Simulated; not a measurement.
# Ca2H2I2, r2SCAN: a self-consistent calculation at fixed positions

Program: an electronic-structure code (development build), plane waves with its own PAW datasets. The cell is a known structure type with other elements put in, at an estimated volume, with no exact symmetry. It was generated, and needn't be a real material.

## Input

Lengths are in Å, energies in eV and positions fractional. Keys for the starting density, mixing and convergence are left out.

```yaml
crystal:
  lattice:
    - [4.13479603, 0.09006373, 0.07044016]
    - [0.09006373, 4.02266856, 0.04322904]
    - [0.14444129, 0.08864411, 8.65460403]
  atoms:
    - { symbol: Ca, position: [0.005597, 0.488549, 0.142407] }
    - { symbol: Ca, position: [0.527662, 0.990129, 0.870626] }
    - { symbol: H, position: [0.983687, 0.967111, 3.2e-05] }
    - { symbol: H, position: [0.516006, 0.496807, 0.998668] }
    - { symbol: I, position: [0.006168, 0.506383, 0.678033] }
    - { symbol: I, position: [0.481211, 0.025483, 0.336512] }
kpoints:
  mp_grid: { grid: [4, 5, 2], shift: [0.0, 0.5, 0.5] }
magnetization:
  spin_polarized: false
scf:
  occupations: { method: cold, width: 0.01 }
  lower_state_search: "off"
hamiltonian:
  pseudopotentials: { kind: paw }
  xc: r2scan
basis:
  ecutwfc: 500
```

## Result

- Free energy: -18738.8152 eV per cell, -3123.1359 eV per atom (its zero depends on the PAW datasets)
- Energy extrapolated to zero smearing: -18738.8152 eV per cell
- Valence electrons: 56
- k-points at the start of the run: 20
- Spin: not polarised

Electrons near each atom are the smooth valence density's integral over a sphere (radii in Å: Ca 1.40, H 0.66, I 1.40). The spheres may overlap, only waves up to 11 Å⁻¹ are summed, and the values aren't ionic charges.

| Atom | Electrons |
|---|---|
| Ca 1 | 8.35 |
| Ca 2 | 8.37 |
| H 3 | 0.68 |
| H 4 | 0.67 |
| I 5 | 15.15 |
| I 6 | 15.15 |

Long-wave Fourier components of the smooth valence density, as its integral over the cell times exp(-iG·r), in electrons:

| h k l | d, Å | Re | Im |
|---|---|---|---|
| 0 0 1 | 8.650 | -1.29 | 0.23 |
| 0 0 2 | 4.325 | -14.1 | 1.47 |
| 1 0 0 | 4.130 | 0.18 | -0.82 |
| 0 1 0 | 4.019 | -0.17 | -1.39 |
| 1 0 1 | 3.776 | -1.24 | 13.1 |
| 1 0 -1 | 3.680 | 2.36 | -9.39 |
| 0 1 1 | 3.673 | -3.21 | -10.1 |
| 0 1 -1 | 3.618 | 2.21 | 11.8 |
| 1 0 2 | 3.037 | -2.92 | -27.1 |
| 0 1 2 | 2.974 | 3.46 | 28.3 |
| 1 1 0 | 2.945 | -29.2 | 1.80 |
| 1 0 -2 | 2.939 | -2.03 | 28.3 |
| 0 1 -2 | 2.915 | 1.45 | -26.4 |
| 0 0 3 | 2.883 | 11.8 | -1.52 |

This state isn't known to be the ground state.
